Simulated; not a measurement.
# Pb4La4, PBE: a self-consistent calculation at fixed positions

Program: an electronic-structure code (development build), plane waves with its own PAW datasets. The cell is disordered. It was generated, and needn't be a real material.

## Input

Lengths are in Å, energies in eV and positions fractional. Keys for the starting density, mixing and convergence are left out.

```yaml
crystal:
  lattice:
    - [5.954374, -1.4127, 0.111218]
    - [0.287957, 6.814909, 0.532876]
    - [-0.606494, 0.634637, 6.588875]
  atoms:
    - { symbol: Pb, position: [0.740928, 0.217012, 0.769377] }
    - { symbol: Pb, position: [0.412796, 0.837511, 0.841098] }
    - { symbol: Pb, position: [0.80659, 0.813983, 0.655259] }
    - { symbol: Pb, position: [0.556379, 0.568037, 0.348314] }
    - { symbol: La, position: [0.604139, 0.052954, 0.234375] }
    - { symbol: La, position: [0.214865, 0.372975, 0.000696] }
    - { symbol: La, position: [0.082149, 0.715382, 0.305603] }
    - { symbol: La, position: [0.205869, 0.181653, 0.533217] }
kpoints:
  mp_grid: { grid: [3, 3, 3], shift: [0.0, 0.0, 0.5] }
magnetization:
  spin_polarized: false
scf:
  occupations: { method: cold, width: 0.1107 }
  lower_state_search: "off"
hamiltonian:
  pseudopotentials: { kind: paw }
  xc: pbe
basis:
  ecutwfc: 420
```

## Result

- Free energy: -72626.1823 eV per cell, -9078.2728 eV per atom (its zero depends on the PAW datasets)
- Energy extrapolated to zero smearing: -72626.1855 eV per cell
- Valence electrons: 100
- k-points at the start of the run: 14
- Spin: not polarised

Electrons near each atom are the smooth valence density's integral over a sphere (radii in Å: Pb 1.40, La 1.40). The spheres may overlap, only waves up to 11 Å⁻¹ are summed, and the values aren't ionic charges.

| Atom | Electrons |
|---|---|
| Pb 1 | 12.15 |
| Pb 2 | 12.19 |
| Pb 3 | 12.17 |
| Pb 4 | 12.22 |
| La 5 | 8.28 |
| La 6 | 8.26 |
| La 7 | 8.25 |
| La 8 | 8.31 |

Long-wave Fourier components of the smooth valence density, as its integral over the cell times exp(-iG·r), in electrons:

| h k l | d, Å | Re | Im |
|---|---|---|---|
| 0 1 0 | 6.640 | 6.41 | 6.14 |
| 0 0 1 | 6.539 | -7.72 | 7.29 |
| 1 0 0 | 6.000 | -13.0 | 5.66 |
| 0 1 1 | 5.067 | 3.71 | 8.05 |
| 1 -1 0 | 4.899 | 0.75 | 9.67 |
| 1 0 -1 | 4.567 | 4.50 | -11.0 |
| 0 1 -1 | 4.336 | -3.09 | -18.5 |
| 1 0 1 | 4.288 | -12.3 | -4.54 |
| 1 -1 -1 | 4.275 | -12.0 | 16.1 |
| 1 1 0 | 4.108 | -2.03 | 2.55 |
| 1 -1 1 | 3.642 | -23.5 | 2.44 |
| 1 1 1 | 3.563 | 4.27 | -0.95 |
| 1 1 -1 | 3.399 | -4.58 | 1.38 |
| 0 2 0 | 3.320 | -15.3 | 0.03 |

This state isn't known to be the ground state.
